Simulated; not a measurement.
# PrO3Co, HSE06: a self-consistent calculation at fixed positions

Program: an electronic-structure code (development build), plane waves with its own PAW datasets. The cell is strained, with displaced atoms. It was generated, and needn't be a real material.

## Input

Lengths are in Å, energies in eV and positions fractional. Keys for the starting density, mixing and convergence are left out.

```yaml
crystal:
  lattice:
    - [3.761233, -0.030417, -0.008924]
    - [-0.030417, 3.7234, 0.016289]
    - [-0.008924, 0.016289, 3.693843]
  atoms:
    - { symbol: Pr, position: [0.992241, 0.001142, 0.007455], spin: 2.0 }
    - { symbol: O, position: [0.490378, 0.498822, 0.00478] }
    - { symbol: O, position: [0.004057, 0.497593, 0.487112] }
    - { symbol: O, position: [0.499333, 0.010164, 0.496825] }
    - { symbol: Co, position: [0.501245, 0.494958, 0.505578], spin: 3.0 }
kpoints:
  mp_grid: { grid: [5, 5, 5], shift: [0, 0, 0] }
magnetization:
  spin_polarized: true
scf:
  occupations: { method: fermi_dirac, width: 0.0353 }
hamiltonian:
  pseudopotentials: { kind: paw }
  xc: hse06
basis:
  ecutwfc: 420
```

## Result

- Free energy: -13767.7595 eV per cell, -2753.5519 eV per atom (its zero depends on the PAW datasets)
- Energy extrapolated to zero smearing: -13767.7595 eV per cell
- Valence electrons: 48
- k-points at the start of the run: 63
- Spin: collinear
- Total spin moment of the cell: about 2.0 μB

Electrons near each atom are the smooth valence density's integral over a sphere (radii in Å: Pr 1.40, O 0.95, Co 1.39). The spheres may overlap, only waves up to 11 Å⁻¹ are summed, and the values aren't ionic charges. The spin moments are the program's own, from other spheres that don't overlap.

| Atom | Electrons | Spin moment, μB |
|---|---|---|
| Pr 1 | 10.31 | 1.95 |
| O 2 | 5.82 | -0.01 |
| O 3 | 5.80 | -0.01 |
| O 4 | 5.82 | -0.01 |
| Co 5 | 18.43 | 0.00 |

Long-wave Fourier components of the smooth valence density, as its integral over the cell times exp(-iG·r), in electrons:

| h k l | d, Å | Re | Im |
|---|---|---|---|
| 1 0 0 | 3.761 | -11.4 | 0.01 |
| 0 1 0 | 3.723 | -11.4 | -0.92 |
| 0 0 1 | 3.694 | -11.4 | -0.53 |
| 1 -1 0 | 2.667 | 12.1 | -0.10 |
| 1 0 -1 | 2.641 | 12.0 | 0.76 |
| 0 1 1 | 2.634 | 11.9 | 0.39 |
| 1 0 1 | 2.629 | 11.9 | -0.76 |
| 1 1 0 | 2.625 | 11.9 | 1.04 |
| 0 1 -1 | 2.611 | 11.9 | 0.88 |
| 1 -1 -1 | 2.172 | 3.00 | 0.39 |
| 1 -1 1 | 2.153 | 2.95 | 1.31 |
| 1 1 1 | 2.142 | 2.86 | 0.33 |
| 1 1 -1 | 2.137 | 2.87 | -0.59 |
| 2 0 0 | 1.880 | 19.2 | 0.26 |

This state isn't known to be the ground state. A hybrid can settle in a wrong state on a partly filled d or f shell, so these values are doubtful.
